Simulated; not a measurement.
# Ce2BiSe2, PBEsol: a self-consistent calculation at fixed positions

Program: an electronic-structure code (development build), plane waves with its own PAW datasets. The cell is a known structure type with other elements put in, at an estimated volume. It was generated, and needn't be a real material.

## Input

Lengths are in Å, energies in eV and positions fractional. Keys for the starting density, mixing and convergence are left out.

```yaml
crystal:
  lattice:
    - [0.0, 4.37731, 0.0]
    - [4.37731, 0.0, 0.0]
    - [2.188655, 2.188655, -7.452495]
  atoms:
    - { symbol: Ce, position: [0.344, 0.344, 0.312] }
    - { symbol: Ce, position: [0.656, 0.656, 0.688] }
    - { symbol: Bi, position: [0.0, 0.0, 0.0] }
    - { symbol: Se, position: [0.25, 0.75, 0.5] }
    - { symbol: Se, position: [0.75, 0.25, 0.5] }
kpoints:
  mp_grid: { grid: [4, 4, 3], shift: [0.5, 0.5, 0.5] }
magnetization:
  spin_polarized: false
scf:
  occupations: { method: fermi_dirac }
  lower_state_search: "off"
hamiltonian:
  pseudopotentials: { kind: paw }
  xc: pbesol
basis:
  ecutwfc: 420
```

## Result

- Free energy: -36063.5751 eV per cell, -7212.7150 eV per atom (its zero depends on the PAW datasets)
- Energy extrapolated to zero smearing: -36063.3742 eV per cell
- Valence electrons: 71
- k-points at the start of the run: 16
- Spin: not polarised

Electrons near each atom are the smooth valence density's integral over a sphere (radii in Å: Ce 1.40, Bi 1.40, Se 1.40). The spheres may overlap, only waves up to 11 Å⁻¹ are summed, and the values aren't ionic charges.

| Atom | Electrons |
|---|---|
| Ce 1 | 9.61 |
| Ce 2 | 9.61 |
| Bi 3 | 12.81 |
| Se 4 | 15.60 |
| Se 5 | 15.60 |

Long-wave Fourier components of the smooth valence density, as its integral over the cell times exp(-iG·r), in electrons:

| h k l | d, Å | Re | Im |
|---|---|---|---|
| 0 0 1 | 7.452 | -24.1 | 0.00 |
| 0 1 0 | 4.200 | 2.77 | 0.00 |
| 0 1 1 | 4.200 | 2.77 | 0.00 |
| 1 0 0 | 4.200 | 2.77 | 0.00 |
| 1 0 1 | 4.200 | 2.77 | 0.00 |
| 0 0 2 | 3.726 | 25.6 | 0.00 |
| 0 1 2 | 3.284 | 19.1 | 0.00 |
| 0 1 -1 | 3.284 | 19.1 | 0.00 |
| 1 0 2 | 3.284 | 19.1 | 0.00 |
| 1 0 -1 | 3.284 | 19.1 | 0.00 |
| 1 1 1 | 3.095 | -4.59 | 0.00 |
| 1 -1 0 | 3.095 | -4.59 | 0.00 |
| 1 1 0 | 2.858 | 25.3 | 0.00 |
| 1 1 2 | 2.858 | 25.3 | 0.00 |

This state isn't known to be the ground state.
